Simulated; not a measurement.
# VFe, PBE: a self-consistent calculation at fixed positions

Program: an electronic-structure code (development build), plane waves with its own PAW datasets. The cell matches entry 1522880 of the Crystallography Open Database, at 1.044 times its volume per atom.

## Input

Lengths are in Å, energies in eV and positions fractional. Keys for the starting density, mixing and convergence are left out.

```yaml
crystal:
  lattice:
    - [2.951789, 0.0, 0.0]
    - [0.0, 2.951789, 0.0]
    - [0.0, 0.0, 2.951789]
  atoms:
    - { symbol: V, position: [0.5, 0.5, 0.5] }
    - { symbol: Fe, position: [0.0, 0.0, 0.0] }
kpoints:
  mp_grid: { grid: [6, 6, 6], shift: [0.0, 0.0, 0.0] }
magnetization:
  spin_polarized: false
scf:
  occupations: { method: fermi_dirac }
  lower_state_search: "off"
hamiltonian:
  pseudopotentials: { kind: paw }
  xc: pbe
basis:
  ecutwfc: 420
```

## Result

- Free energy: -7393.0240 eV per cell, -3696.5120 eV per atom (its zero depends on the PAW datasets)
- Energy extrapolated to zero smearing: -7392.9530 eV per cell
- Valence electrons: 29
- k-points at the start of the run: 20
- Spin: not polarised

Electrons near each atom are the smooth valence density's integral over a sphere (radii in Å: V 1.40, Fe 1.40). The spheres may overlap, only waves up to 11 Å⁻¹ are summed, and the values aren't ionic charges.

| Atom | Electrons |
|---|---|
| V 1 | 12.41 |
| Fe 2 | 15.95 |

Long-wave Fourier components of the smooth valence density, as its integral over the cell times exp(-iG·r), in electrons:

| h k l | d, Å | Re | Im |
|---|---|---|---|
| 0 0 1 | 2.952 | 3.13 | 0.00 |
| 0 1 0 | 2.952 | 3.13 | 0.00 |
| 1 0 0 | 2.952 | 3.13 | 0.00 |
| 0 1 1 | 2.087 | 14.6 | 0.00 |
| 0 1 -1 | 2.087 | 14.6 | 0.00 |
| 1 0 1 | 2.087 | 14.6 | 0.00 |
| 1 0 -1 | 2.087 | 14.6 | 0.00 |
| 1 1 0 | 2.087 | 14.6 | 0.00 |
| 1 -1 0 | 2.087 | 14.6 | 0.00 |
| 1 1 1 | 1.704 | 2.40 | 0.00 |
| 1 1 -1 | 1.704 | 2.40 | 0.00 |
| 1 -1 1 | 1.704 | 2.40 | 0.00 |
| 1 -1 -1 | 1.704 | 2.40 | 0.00 |
| 0 0 2 | 1.476 | 9.36 | 0.00 |

This state isn't known to be the ground state.
